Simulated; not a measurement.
# SrPb2Nb2, r2SCAN: a self-consistent calculation at fixed positions

Program: an electronic-structure code (development build), plane waves with its own PAW datasets. The cell is a known structure type with other elements put in, at an estimated volume. It was generated, and needn't be a real material.

## Input

Lengths are in Å, energies in eV and positions fractional. Keys for the starting density, mixing and convergence are left out.

```yaml
crystal:
  lattice:
    - [2.324489, 4.026129, 0.0]
    - [-2.324489, 4.026129, 0.0]
    - [0.0, 0.0, 7.722298]
  atoms:
    - { symbol: Sr, position: [0.0, 0.0, 0.0] }
    - { symbol: Pb, position: [0.3333, 0.3334, 0.6308] }
    - { symbol: Pb, position: [0.6667, 0.6666, 0.3692] }
    - { symbol: Nb, position: [0.3333, 0.3334, 0.2508] }
    - { symbol: Nb, position: [0.6667, 0.6666, 0.7492] }
kpoints:
  mp_grid: { grid: [5, 5, 3], shift: [0.0, 0.0, 0.0] }
magnetization:
  spin_polarized: false
scf:
  occupations: { method: fermi_dirac }
  lower_state_search: "off"
hamiltonian:
  pseudopotentials: { kind: paw }
  xc: r2scan
basis:
  ecutwfc: 500
```

## Result

- Free energy: -36518.5754 eV per cell, -7303.7151 eV per atom (its zero depends on the PAW datasets)
- Energy extrapolated to zero smearing: -36518.4603 eV per cell
- Valence electrons: 64
- k-points at the start of the run: 24
- Spin: not polarised

Electrons near each atom are the smooth valence density's integral over a sphere (radii in Å: Sr 1.40, Pb 1.40, Nb 1.40). The spheres may overlap, only waves up to 11 Å⁻¹ are summed, and the values aren't ionic charges.

| Atom | Electrons |
|---|---|
| Sr 1 | 8.11 |
| Pb 2 | 12.26 |
| Pb 3 | 12.26 |
| Nb 4 | 11.25 |
| Nb 5 | 11.25 |

Long-wave Fourier components of the smooth valence density, as its integral over the cell times exp(-iG·r), in electrons:

| h k l | d, Å | Re | Im |
|---|---|---|---|
| 0 0 1 | 7.722 | -8.63 | 0.00 |
| 0 1 0 | 4.026 | -12.3 | 0.00 |
| 1 0 0 | 4.026 | -12.3 | 0.00 |
| 1 1 0 | 4.026 | -12.3 | 0.00 |
| 0 0 2 | 3.861 | -12.5 | 0.00 |
| 0 1 1 | 3.570 | 8.93 | 0.00 |
| 0 1 -1 | 3.570 | 14.1 | 0.00 |
| 1 0 1 | 3.570 | 8.92 | 0.00 |
| 1 0 -1 | 3.570 | 14.1 | 0.00 |
| 1 1 1 | 3.570 | 14.1 | 0.00 |
| 1 1 -1 | 3.570 | 8.92 | 0.00 |
| 0 1 2 | 2.787 | -0.78 | 0.00 |
| 0 1 -2 | 2.787 | 22.6 | 0.00 |
| 1 0 2 | 2.787 | -0.79 | 0.00 |

This state isn't known to be the ground state.
